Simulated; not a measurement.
# Cu3NbSe3, r2SCAN: a self-consistent calculation at fixed positions

Program: an electronic-structure code (development build), plane waves with its own PAW datasets. The cell is a crystal's, with a point defect. It was generated, and needn't be a real material.

## Input

Lengths are in Å, energies in eV and positions fractional. Keys for the starting density, mixing and convergence are left out.

```yaml
crystal:
  lattice:
    - [5.580277, 0.020111, 0.019655]
    - [0.020111, 5.76697, -0.095199]
    - [0.019655, -0.095199, 5.835719]
  atoms:
    - { symbol: Cu, position: [0.526293, 0.017568, 0.027819] }
    - { symbol: Cu, position: [0.992423, 0.533225, 0.987279] }
    - { symbol: Cu, position: [0.022535, 0.931403, 0.500006] }
    - { symbol: Nb, position: [0.032883, 0.020093, 0.041335] }
    - { symbol: Se, position: [0.272819, 0.274024, 0.193006] }
    - { symbol: Se, position: [0.772052, 0.787811, 0.243473] }
    - { symbol: Se, position: [0.742866, 0.186438, 0.778957] }
kpoints:
  mp_grid: { grid: [3, 3, 3], shift: [0.5, 0.5, 0.5] }
magnetization:
  spin_polarized: false
scf:
  occupations: { method: cold, width: 0.0594 }
  lower_state_search: "off"
hamiltonian:
  pseudopotentials: { kind: paw }
  xc: r2scan
total_charge: -1
basis:
  ecutwfc: 500
```

## Result

- Free energy: -40882.9363 eV per cell, -5840.4195 eV per atom (its zero depends on the PAW datasets)
- Energy extrapolated to zero smearing: -40882.9348 eV per cell
- Valence electrons: 119
- k-points at the start of the run: 14
- Spin: not polarised

Electrons near each atom are the smooth valence density's integral over a sphere (radii in Å: Cu 1.40, Nb 1.40, Se 1.40). The spheres may overlap, only waves up to 11 Å⁻¹ are summed, and the values aren't ionic charges.

| Atom | Electrons |
|---|---|
| Cu 1 | 19.11 |
| Cu 2 | 18.44 |
| Cu 3 | 18.50 |
| Nb 4 | 11.86 |
| Se 5 | 15.55 |
| Se 6 | 15.51 |
| Se 7 | 15.36 |

Long-wave Fourier components of the smooth valence density, as its integral over the cell times exp(-iG·r), in electrons:

| h k l | d, Å | Re | Im |
|---|---|---|---|
| 0 0 1 | 5.833 | 35.7 | -17.9 |
| 0 1 0 | 5.764 | 33.5 | -5.61 |
| 1 0 0 | 5.580 | 27.0 | 13.1 |
| 0 1 -1 | 4.169 | -17.1 | -9.70 |
| 1 0 1 | 4.046 | -19.7 | 3.48 |
| 0 1 1 | 4.035 | 5.36 | -14.9 |
| 1 1 0 | 4.024 | -20.1 | 22.6 |
| 1 0 -1 | 4.018 | 3.80 | 1.05 |
| 1 -1 0 | 3.995 | 3.88 | -6.98 |
| 1 1 -1 | 3.340 | -41.9 | -29.0 |
| 1 -1 1 | 3.340 | -35.1 | -28.3 |
| 1 1 1 | 3.285 | -36.9 | 32.8 |
| 1 -1 -1 | 3.254 | -30.1 | 38.6 |
| 0 0 2 | 2.917 | 19.1 | -10.1 |

This state isn't known to be the ground state.
